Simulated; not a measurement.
# Be5Te5, a composed functional: a self-consistent calculation at fixed positions

Program: an electronic-structure code (development build), plane waves with its own PAW datasets. The cell is a slab in vacuum. It was generated, and needn't be a real material.

## Input

Lengths are in Å, energies in eV and positions fractional. Keys for the starting density, mixing and convergence are left out.

```yaml
crystal:
  lattice:
    - [3.93731, 0.0, 0.0]
    - [1.981182, -3.395047, 0.0]
    - [0.0, 0.0, 28.136645]
  atoms:
    - { symbol: Be, position: [0.160827, 0.087731, 0.043097] }
    - { symbol: Be, position: [0.442688, 0.478158, 0.155138] }
    - { symbol: Be, position: [0.787877, 0.769584, 0.272057] }
    - { symbol: Be, position: [0.119464, 0.084509, 0.385632] }
    - { symbol: Be, position: [0.4219, 0.414974, 0.506252] }
    - { symbol: Te, position: [0.478892, 0.465179, 0.074219] }
    - { symbol: Te, position: [0.779676, 0.76812, 0.182188] }
    - { symbol: Te, position: [0.139719, 0.107118, 0.30177] }
    - { symbol: Te, position: [0.42997, 0.463108, 0.412202] }
    - { symbol: Te, position: [0.813482, 0.755775, 0.52681] }
kpoints:
  mp_grid: { grid: [5, 5, 1], shift: [0.5, 0.0, 0.0] }
magnetization:
  spin_polarized: false
scf:
  occupations: { method: methfessel_paxton, width: 0.2695 }
  lower_state_search: "off"
hamiltonian:
  pseudopotentials: { kind: paw }
  xc:
    exchange: { pbe: { weight: 1.0, kappa: 0.607, mu: 0.2168 } }
    correlation: pbe
basis:
  ecutwfc: 420
```

## Result

- Free energy: -35322.8466 eV per cell, -3532.2847 eV per atom (its zero depends on the PAW datasets)
- Energy extrapolated to zero smearing: -35322.8414 eV per cell
- Valence electrons: 90
- k-points at the start of the run: 13
- Spin: not polarised

Electrons near each atom are the smooth valence density's integral over a sphere (radii in Å: Be 1.31, Te 1.40). The spheres may overlap, only waves up to 11 Å⁻¹ are summed, and the values aren't ionic charges.

| Atom | Electrons |
|---|---|
| Be 1 | 1.73 |
| Be 2 | 2.18 |
| Be 3 | 1.93 |
| Be 4 | 2.12 |
| Be 5 | 2.08 |
| Te 6 | 14.32 |
| Te 7 | 14.30 |
| Te 8 | 14.31 |
| Te 9 | 14.28 |
| Te 10 | 14.29 |

Long-wave Fourier components of the smooth valence density, as its integral over the cell times exp(-iG·r), in electrons:

| h k l | d, Å | Re | Im |
|---|---|---|---|
| 0 0 1 | 28.137 | -14.3 | -47.6 |
| 0 0 2 | 14.068 | 9.54 | -6.53 |
| 0 0 3 | 9.379 | -11.8 | -11.0 |
| 0 0 4 | 7.034 | 1.33 | -11.6 |
| 0 0 5 | 5.627 | -8.26 | 2.98 |
| 0 0 6 | 4.689 | -1.56 | -13.3 |
| 0 0 7 | 4.019 | -0.16 | 1.10 |
| 0 0 8 | 3.517 | -27.7 | -25.8 |
| 1 1 0 | 3.412 | -0.72 | 7.04 |
| 1 0 0 | 3.401 | -7.37 | 5.05 |
| 0 1 0 | 3.395 | -10.7 | 9.17 |
| 1 1 1 | 3.387 | 3.96 | -3.99 |
| 1 1 -1 | 3.387 | 9.79 | -1.22 |
| 1 0 1 | 3.376 | -9.18 | 1.91 |

This state isn't known to be the ground state.
